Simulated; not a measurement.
# La4Fe4O12, PBE +U: a self-consistent calculation at fixed positions

Program: an electronic-structure code (development build), plane waves with its own PAW datasets. The cell matches entry 1561808 of the Crystallography Open Database, at 1.026 times its volume per atom.

## Input

Lengths are in Å, energies in eV and positions fractional. Keys for the starting density, mixing and convergence are left out.

```yaml
crystal:
  lattice:
    - [0.0, 3.27761217, 9.20011599]
    - [5.67699606, 0.0, 0.0]
    - [0.0, -3.27761217, 4.60005799]
  atoms:
    - { symbol: La, position: [0.25, 0.0, 0.25] }
    - { symbol: La, position: [0.75, 0.5, 0.25] }
    - { symbol: La, position: [0.25, 0.5, 0.75] }
    - { symbol: La, position: [0.75, 0.0, 0.75] }
    - { symbol: Fe, position: [0.0, 0.0, 0.0] }
    - { symbol: Fe, position: [0.5, 0.5, 0.0] }
    - { symbol: Fe, position: [0.0, 0.5, 0.5] }
    - { symbol: Fe, position: [0.5, 0.0, 0.5] }
    - { symbol: O, position: [0.24995, 0.05791, 0.75] }
    - { symbol: O, position: [0.74995, 0.55791, 0.75] }
    - { symbol: O, position: [0.02893, 0.72107, 0.19204] }
    - { symbol: O, position: [0.52893, 0.22107, 0.19204] }
    - { symbol: O, position: [0.47102, 0.72102, 0.30786] }
    - { symbol: O, position: [0.97102, 0.22102, 0.30786] }
    - { symbol: O, position: [0.25005, 0.44209, 0.25] }
    - { symbol: O, position: [0.75005, 0.94209, 0.25] }
    - { symbol: O, position: [0.47107, 0.77893, 0.80796] }
    - { symbol: O, position: [0.97107, 0.27893, 0.80796] }
    - { symbol: O, position: [0.02898, 0.77898, 0.69214] }
    - { symbol: O, position: [0.52898, 0.27898, 0.69214] }
kpoints:
  mp_grid: { grid: [3, 3, 4], shift: [0.5, 0.0, 0.5] }
magnetization:
  spin_polarized: true
scf:
  occupations: { method: gaussian, width: 0.0235 }
hamiltonian:
  pseudopotentials: { kind: paw }
  xc: pbe
  hubbard:
    projectors: all-electron-ortho-atomic
    sites: [{ species: Fe, l: d, u_eff: 1.7 }]
basis:
  ecutwfc: 420
```

## Result

- Free energy: -49746.2646 eV per cell, -2487.3132 eV per atom (its zero depends on the PAW datasets)
- Energy extrapolated to zero smearing: -49746.2646 eV per cell
- Valence electrons: 180
- k-points at the start of the run: 18 (the crystal's symmetry wasn't imposed)
- Spin: collinear
- Total spin moment of the cell: about 0.0 μB

Electrons near each atom are the smooth valence density's integral over a sphere (radii in Å: La 1.40, Fe 1.40, O 0.95). The spheres may overlap, only waves up to 11 Å⁻¹ are summed, and the values aren't ionic charges. The spin moments are the program's own, from other spheres that don't overlap.

| Atom | Electrons | Spin moment, μB |
|---|---|---|
| La 1 | 8.09 | 0.00 |
| La 2 | 8.09 | 0.00 |
| La 3 | 8.09 | 0.00 |
| La 4 | 8.09 | 0.00 |
| Fe 5 | 15.82 | -3.73 |
| Fe 6 | 15.82 | -3.73 |
| Fe 7 | 15.81 | 3.73 |
| Fe 8 | 15.81 | 3.73 |
| O 9 | 5.67 | 0.00 |
| O 10 | 5.67 | 0.00 |
| O 11 | 5.67 | 0.00 |
| O 12 | 5.67 | 0.00 |
| O 13 | 5.67 | 0.00 |
| O 14 | 5.67 | 0.00 |
| O 15 | 5.67 | 0.00 |
| O 16 | 5.67 | 0.00 |
| O 17 | 5.67 | 0.00 |
| O 18 | 5.67 | 0.00 |
| O 19 | 5.67 | 0.00 |
| O 20 | 5.67 | 0.00 |

Long-wave Fourier components of the smooth valence density, as its integral over the cell times exp(-iG·r), in electrons:

| h k l | d, Å | Re | Im |
|---|---|---|---|
| 2 0 1 | 4.600 | 0.04 | 0.00 |
| 1 1 1 | 4.004 | 45.5 | 0.00 |
| 1 -1 1 | 4.004 | 45.5 | 0.00 |
| 2 0 0 | 4.004 | 45.5 | 0.00 |
| 0 2 0 | 2.838 | 38.3 | 0.00 |
| 1 1 -1 | 2.838 | 38.3 | 0.00 |
| 1 -1 -1 | 2.838 | 38.3 | 0.00 |
| 3 1 1 | 2.824 | 42.6 | 0.00 |
| 3 -1 1 | 2.824 | 42.6 | 0.00 |
| 2 0 2 | 2.824 | 42.6 | 0.00 |
| 2 2 1 | 2.416 | -21.0 | 0.00 |
| 2 -2 1 | 2.416 | 21.0 | 0.00 |
| 3 1 0 | 2.416 | 21.0 | 0.00 |
| 3 -1 0 | 2.416 | -21.0 | 0.00 |

This state isn't known to be the ground state.
